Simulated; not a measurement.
# As4Ni2Fe4, a composed functional +U: a self-consistent calculation at fixed positions

Program: an electronic-structure code (development build), plane waves with its own PAW datasets. The cell is a known structure type with other elements put in, at an estimated volume. It was generated, and needn't be a real material.

## Input

Lengths are in Å, energies in eV and positions fractional. Keys for the starting density, mixing and convergence are left out.

```yaml
crystal:
  lattice:
    - [5.051453, 0.0, 0.0]
    - [0.0, 4.02858, 0.0]
    - [0.0, 0.0, 6.876999]
  atoms:
    - { symbol: As, position: [0.25, 0.5, 0.803] }
    - { symbol: As, position: [0.75, 0.5, 0.197] }
    - { symbol: Ni, position: [0.0, 0.0, 0.0] }
    - { symbol: Ni, position: [0.5, 0.0, 0.0] }
    - { symbol: Fe, position: [0.25, 0.5, 0.154] }
    - { symbol: Fe, position: [0.75, 0.5, 0.846] }
    - { symbol: Fe, position: [0.0, 0.5, 0.5] }
    - { symbol: Fe, position: [0.5, 0.5, 0.5] }
    - { symbol: As, position: [0.25, 0.0, 0.374] }
    - { symbol: As, position: [0.75, 0.0, 0.626] }
kpoints:
  mp_grid: { grid: [4, 5, 3], shift: [0.0, 0.5, 0.0] }
magnetization:
  spin_polarized: false
scf:
  occupations: { method: methfessel_paxton, width: 0.017 }
  lower_state_search: "off"
hamiltonian:
  pseudopotentials: { kind: paw }
  xc: { exchange: r2scan, correlation: pbesol }
  hubbard:
    projectors: atomic
    sites:
      - { species: Fe, l: d, u_eff: 2.94 }
      - { species: Ni, l: d, u_eff: 1.83 }
basis:
  ecutwfc: 500
```

## Result

- Free energy: -49124.9738 eV per cell, -4912.4974 eV per atom (its zero depends on the PAW datasets)
- Energy extrapolated to zero smearing: -49124.9738 eV per cell
- Valence electrons: 160
- k-points at the start of the run: 18
- Spin: not polarised

Electrons near each atom are the smooth valence density's integral over a sphere (radii in Å: As 1.40, Ni 1.38, Fe 1.40). The spheres may overlap, only waves up to 11 Å⁻¹ are summed, and the values aren't ionic charges.

| Atom | Electrons |
|---|---|
| As 1 | 14.25 |
| As 2 | 14.25 |
| Ni 3 | 17.65 |
| Ni 4 | 17.65 |
| Fe 5 | 16.00 |
| Fe 6 | 16.00 |
| Fe 7 | 16.05 |
| Fe 8 | 16.05 |
| As 9 | 14.17 |
| As 10 | 14.17 |

Eigenvalues of the Hubbard occupation matrices (for one spin):

- Ni 3 3d: 0.85 0.89 0.91 0.95 0.97
- Ni 4 3d: 0.85 0.89 0.91 0.95 0.97
- Fe 5 3d: 0.64 0.74 0.77 0.79 0.86
- Fe 6 3d: 0.64 0.74 0.77 0.79 0.86
- Fe 7 3d: 0.52 0.62 0.76 0.91 0.95
- Fe 8 3d: 0.52 0.62 0.76 0.91 0.95

Long-wave Fourier components of the smooth valence density, as its integral over the cell times exp(-iG·r), in electrons:

| h k l | d, Å | Re | Im |
|---|---|---|---|
| 0 0 1 | 6.877 | 10.8 | 0.00 |
| 1 0 1 | 4.071 | -16.3 | 0.00 |
| 1 0 -1 | 4.071 | 16.3 | 0.00 |
| 0 1 0 | 4.029 | -22.1 | 0.00 |
| 0 1 1 | 3.476 | 17.4 | 0.00 |
| 0 1 -1 | 3.476 | 17.4 | 0.00 |
| 0 0 2 | 3.438 | 27.6 | 0.00 |
| 1 1 1 | 2.864 | -13.7 | 0.00 |
| 1 1 -1 | 2.864 | 13.7 | 0.00 |
| 1 -1 1 | 2.864 | -13.7 | 0.00 |
| 1 -1 -1 | 2.864 | 13.7 | 0.00 |
| 1 0 2 | 2.842 | 10.4 | 0.00 |
| 1 0 -2 | 2.842 | -10.4 | 0.00 |
| 0 1 2 | 2.615 | 26.0 | 0.00 |

This state isn't known to be the ground state.
